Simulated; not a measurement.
# O6CoRuSr2, a composed functional: a self-consistent calculation at fixed positions

Program: an electronic-structure code (development build), plane waves with its own PAW datasets. The cell is a known structure type with other elements put in, at an estimated volume. It was generated, and needn't be a real material.

## Input

Lengths are in Å, energies in eV and positions fractional. Keys for the starting density, mixing and convergence are left out.

```yaml
crystal:
  lattice:
    - [0.0, 5.50584672, 0.0]
    - [5.50584672, 0.0, 0.0]
    - [2.75292386, 2.75292386, -3.93488332]
  atoms:
    - { symbol: O, position: [0.2282, 0.2897, 0.0] }
    - { symbol: O, position: [0.2897, 0.7718, 0.0] }
    - { symbol: O, position: [0.7718, 0.7103, 0.0] }
    - { symbol: O, position: [0.7103, 0.2282, 0.0] }
    - { symbol: Co, position: [0.0, 0.0, 0.0] }
    - { symbol: Ru, position: [0.5, 0.5, 0.0] }
    - { symbol: Sr, position: [0.75, 0.25, 0.5] }
    - { symbol: Sr, position: [0.25, 0.75, 0.5] }
    - { symbol: O, position: [0.2575, 0.2575, 0.485] }
    - { symbol: O, position: [0.7425, 0.7425, 0.515] }
kpoints:
  mp_grid: { grid: [4, 4, 5], shift: [0.5, 0.5, 0.0] }
magnetization:
  spin_polarized: false
scf:
  occupations: { method: fermi_dirac, width: 0.0259 }
  lower_state_search: "off"
hamiltonian:
  pseudopotentials: { kind: paw }
  xc: { exchange: rpbe, correlation: lyp }
basis:
  ecutwfc: 420
```

## Result

- Free energy: -21537.0595 eV per cell, -2153.7059 eV per atom (its zero depends on the PAW datasets)
- Energy extrapolated to zero smearing: -21537.0439 eV per cell
- Valence electrons: 89
- k-points at the start of the run: 40
- Spin: not polarised

Electrons near each atom are the smooth valence density's integral over a sphere (radii in Å: O 0.95, Co 1.39, Ru 1.40, Sr 1.40). The spheres may overlap, only waves up to 11 Å⁻¹ are summed, and the values aren't ionic charges.

| Atom | Electrons |
|---|---|
| O 1 | 5.74 |
| O 2 | 5.74 |
| O 3 | 5.74 |
| O 4 | 5.74 |
| Co 5 | 16.90 |
| Ru 6 | 16.41 |
| Sr 7 | 8.06 |
| Sr 8 | 8.06 |
| O 9 | 5.73 |
| O 10 | 5.73 |

Long-wave Fourier components of the smooth valence density, as the integral over the cell of the density times exp(-iG·r), in electrons:

| h k l | d, Å | Re | Im |
|---|---|---|---|
| 0 1 0 | 4.511 | 0.55 | 0.00 |
| 0 1 1 | 4.511 | 0.55 | 0.00 |
| 1 0 1 | 4.511 | 0.55 | 0.00 |
| 1 0 0 | 4.511 | 0.55 | 0.00 |
| 0 0 1 | 3.935 | 23.5 | 0.00 |
| 1 -1 0 | 3.893 | 22.7 | 0.00 |
| 1 1 1 | 3.893 | 22.7 | 0.00 |
| 1 -1 1 | 2.768 | 19.9 | 0.00 |
| 1 1 2 | 2.768 | 19.9 | 0.00 |
| 1 -1 -1 | 2.768 | 19.9 | 0.00 |
| 1 1 0 | 2.768 | 19.9 | 0.00 |
| 0 2 1 | 2.753 | 21.8 | 0.00 |
| 2 0 1 | 2.753 | 21.8 | 0.00 |
| 0 1 2 | 2.368 | 3.76 | 0.00 |

This state isn't known to be the ground state. Spin polarisation was switched off, and a magnetic state may lie much lower.
